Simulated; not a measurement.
# Y2Ge2Ti2, HSE06: a self-consistent calculation at fixed positions

Program: an electronic-structure code (development build), plane waves with its own PAW datasets. The cell matches entry 1521601 of the Crystallography Open Database, at 0.997 times its volume per atom.

## Input

Lengths are in Å, energies in eV and positions fractional. Keys for the starting density, mixing and convergence are left out.

```yaml
crystal:
  lattice:
    - [4.045032, 0.0, 0.0]
    - [0.0, 4.045032, 0.0]
    - [0.0, 0.0, 7.622524]
  atoms:
    - { symbol: "Y", position: [0.25, 0.25, 0.658] }
    - { symbol: "Y", position: [0.75, 0.75, 0.342] }
    - { symbol: Ge, position: [0.25, 0.25, 0.257] }
    - { symbol: Ge, position: [0.75, 0.75, 0.743] }
    - { symbol: Ti, position: [0.75, 0.25, 0.0] }
    - { symbol: Ti, position: [0.25, 0.75, 0.0] }
kpoints:
  mp_grid: { grid: [3, 3, 2], shift: [0, 0, 0] }
magnetization:
  spin_polarized: false
scf:
  occupations: { method: fermi_dirac }
hamiltonian:
  pseudopotentials: { kind: paw }
  xc: hse06
basis:
  ecutwfc: 420
```

## Result

The hybrid ran on the mesh above. Its free energy and density were then corrected to a 5×5×3 mesh, by adding the change that a PBE run showed between the two meshes.

- Free energy: -21296.4017 eV per cell, -3549.4003 eV per atom (its zero depends on the PAW datasets)
- Valence electrons: 74
- k-points at the start of the run: 6
- Spin: not polarised

Electrons near each atom are the smooth valence density's integral over a sphere (radii in Å: Y 1.40, Ge 1.40, Ti 1.40). The spheres may overlap, only waves up to 11 Å⁻¹ are summed, and the values aren't ionic charges.

| Atom | Electrons |
|---|---|
| Y 1 | 8.85 |
| Y 2 | 8.85 |
| Ge 3 | 13.18 |
| Ge 4 | 13.18 |
| Ti 5 | 10.77 |
| Ti 6 | 10.77 |

Long-wave Fourier components of the smooth valence density, as its integral over the cell times exp(-iG·r), in electrons:

| h k l | d, Å | Re | Im |
|---|---|---|---|
| 0 0 1 | 7.622 | 10.4 | 0.00 |
| 0 0 2 | 3.811 | -10.2 | 0.00 |
| 0 1 1 | 3.573 | -10.8 | 0.00 |
| 0 1 -1 | 3.573 | 10.8 | 0.00 |
| 1 0 1 | 3.573 | -10.8 | 0.00 |
| 1 0 -1 | 3.573 | 10.8 | 0.00 |
| 1 1 0 | 2.860 | -15.1 | 0.00 |
| 1 -1 0 | 2.860 | 15.1 | 0.00 |
| 0 1 2 | 2.774 | -6.87 | 0.00 |
| 0 1 -2 | 2.774 | 6.87 | 0.00 |
| 1 0 2 | 2.774 | -6.87 | 0.00 |
| 1 0 -2 | 2.774 | 6.87 | 0.00 |
| 1 1 1 | 2.678 | 18.7 | 0.00 |
| 1 1 -1 | 2.678 | 18.7 | 0.00 |

This state isn't known to be the ground state.
